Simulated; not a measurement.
# Be2F4C6, r2SCAN: a self-consistent calculation at fixed positions

Program: an electronic-structure code (development build), plane waves with its own PAW datasets. The cell is a known structure type with other elements put in, at an estimated volume. It was generated, and needn't be a real material.

## Input

Lengths are in Å, energies in eV and positions fractional. Keys for the starting density, mixing and convergence are left out.

```yaml
crystal:
  lattice:
    - [4.014307, 3.40869, 0.0]
    - [4.014307, -3.40869, 0.0]
    - [0.605724, 0.0, -4.495985]
  atoms:
    - { symbol: Be, position: [0.23788, 0.23788, 0.38996] }
    - { symbol: Be, position: [0.76212, 0.76212, 0.61004] }
    - { symbol: F, position: [0.79381, 0.40925, 0.16995] }
    - { symbol: F, position: [0.59075, 0.20619, 0.83005] }
    - { symbol: F, position: [0.20619, 0.59075, 0.83005] }
    - { symbol: F, position: [0.40925, 0.79381, 0.16995] }
    - { symbol: C, position: [0.1071, 0.1071, 0.1751] }
    - { symbol: C, position: [0.8929, 0.8929, 0.8249] }
    - { symbol: C, position: [0.89744, 0.2079, 0.0866] }
    - { symbol: C, position: [0.7921, 0.10256, 0.9134] }
    - { symbol: C, position: [0.10256, 0.7921, 0.9134] }
    - { symbol: C, position: [0.2079, 0.89744, 0.0866] }
kpoints:
  mp_grid: { grid: [4, 4, 4], shift: [0.5, 0.5, 0.0] }
magnetization:
  spin_polarized: false
scf:
  occupations: { method: gaussian, width: 0.0142 }
  lower_state_search: "off"
hamiltonian:
  pseudopotentials: { kind: paw }
  xc: r2scan
basis:
  ecutwfc: 500
```

## Result

- Free energy: -4915.1709 eV per cell, -409.5976 eV per atom (its zero depends on the PAW datasets)
- Energy extrapolated to zero smearing: -4915.1709 eV per cell
- Valence electrons: 56
- k-points at the start of the run: 22
- Spin: not polarised

Electrons near each atom are the smooth valence density's integral over a sphere (radii in Å: Be 1.31, F 0.96, C 1.06). The spheres may overlap, only waves up to 11 Å⁻¹ are summed, and the values aren't ionic charges.

| Atom | Electrons |
|---|---|
| Be 1 | 2.09 |
| Be 2 | 2.09 |
| F 3 | 7.11 |
| F 4 | 7.11 |
| F 5 | 7.11 |
| F 6 | 7.11 |
| C 7 | 5.54 |
| C 8 | 5.54 |
| C 9 | 6.64 |
| C 10 | 6.64 |
| C 11 | 6.64 |
| C 12 | 6.64 |

Long-wave Fourier components of the smooth valence density, as its integral over the cell times exp(-iG·r), in electrons:

| h k l | d, Å | Re | Im |
|---|---|---|---|
| 0 1 0 | 5.177 | 5.19 | 0.00 |
| 1 0 0 | 5.177 | 5.19 | 0.00 |
| 0 0 1 | 4.496 | 23.8 | 0.00 |
| 1 1 0 | 3.978 | 15.7 | 0.00 |
| 0 1 1 | 3.551 | 2.91 | 0.00 |
| 1 0 1 | 3.551 | 2.91 | 0.00 |
| 1 -1 0 | 3.409 | -13.5 | 0.00 |
| 0 1 -1 | 3.257 | 3.84 | 0.00 |
| 1 0 -1 | 3.257 | 3.84 | 0.00 |
| 1 1 1 | 3.199 | -15.6 | 0.00 |
| 1 1 -1 | 2.800 | 34.1 | 0.00 |
| 1 -1 1 | 2.716 | -8.16 | 0.00 |
| 1 -1 -1 | 2.716 | -8.16 | 0.00 |
| 0 2 0 | 2.588 | -6.00 | 0.00 |

This state isn't known to be the ground state.
